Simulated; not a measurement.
# Yb2Mn2P2F2, RPBE: a self-consistent calculation at fixed positions

Program: an electronic-structure code (development build), plane waves with its own PAW datasets. The cell is a known structure type with other elements put in, then strained and with its atoms displaced. It was generated, and needn't be a real material.

## Input

Lengths are in Å, energies in eV and positions fractional. Keys for the starting density, mixing and convergence are left out.

```yaml
crystal:
  lattice:
    - [3.820014, 0.009001, 0.028488]
    - [0.009001, 3.773607, 0.020367]
    - [0.063284, 0.045243, 8.317337]
  atoms:
    - { symbol: Yb, position: [0.499178, 0.986281, 0.160174] }
    - { symbol: Yb, position: [0.995378, 0.507437, 0.844526] }
    - { symbol: Mn, position: [0.989924, 0.003997, 0.502444] }
    - { symbol: Mn, position: [0.501834, 0.5429, 0.499841] }
    - { symbol: P, position: [0.988842, 0.506723, 0.344478] }
    - { symbol: P, position: [0.50871, 0.021521, 0.654989] }
    - { symbol: F, position: [0.019172, 0.003969, 0.013268] }
    - { symbol: F, position: [0.486086, 0.507659, 0.013212] }
kpoints:
  mp_grid: { grid: [5, 5, 2], shift: [0.5, 0.5, 0.0] }
magnetization:
  spin_polarized: false
scf:
  occupations: { method: fermi_dirac }
  lower_state_search: "off"
hamiltonian:
  pseudopotentials: { kind: paw }
  xc: rpbe
basis:
  ecutwfc: 420
```

## Result

- Free energy: -38568.7485 eV per cell, -4821.0936 eV per atom (its zero depends on the PAW datasets)
- Energy extrapolated to zero smearing: -38568.5541 eV per cell
- Valence electrons: 102
- k-points at the start of the run: 26
- Spin: not polarised

Electrons near each atom are the smooth valence density's integral over a sphere (radii in Å: Yb 1.40, Mn 1.40, P 1.39, F 0.96). The spheres may overlap, only waves up to 11 Å⁻¹ are summed, and the values aren't ionic charges.

| Atom | Electrons |
|---|---|
| Yb 1 | 22.15 |
| Yb 2 | 22.04 |
| Mn 3 | 15.04 |
| Mn 4 | 15.04 |
| P 5 | 4.98 |
| P 6 | 5.02 |
| F 7 | 6.79 |
| F 8 | 6.79 |

Long-wave Fourier components of the smooth valence density, as its integral over the cell times exp(-iG·r), in electrons:

| h k l | d, Å | Re | Im |
|---|---|---|---|
| 0 0 1 | 8.316 | 4.66 | -1.30 |
| 0 0 2 | 4.158 | 18.9 | -1.96 |
| 1 0 0 | 3.820 | -0.06 | 0.43 |
| 0 1 0 | 3.773 | 0.36 | 5.22 |
| 1 0 1 | 3.491 | -0.14 | 24.1 |
| 1 0 -1 | 3.451 | 1.03 | -28.0 |
| 0 1 1 | 3.450 | 0.13 | -26.8 |
| 0 1 -1 | 3.422 | -1.83 | 24.3 |
| 1 0 2 | 2.834 | 0.13 | 31.2 |
| 0 1 2 | 2.809 | -0.15 | -30.3 |
| 1 0 -2 | 2.792 | 1.48 | -31.8 |
| 0 1 -2 | 2.780 | -0.78 | 33.5 |
| 0 0 3 | 2.772 | -37.6 | -0.79 |
| 1 1 0 | 2.691 | -4.26 | -3.78 |

This state isn't known to be the ground state.
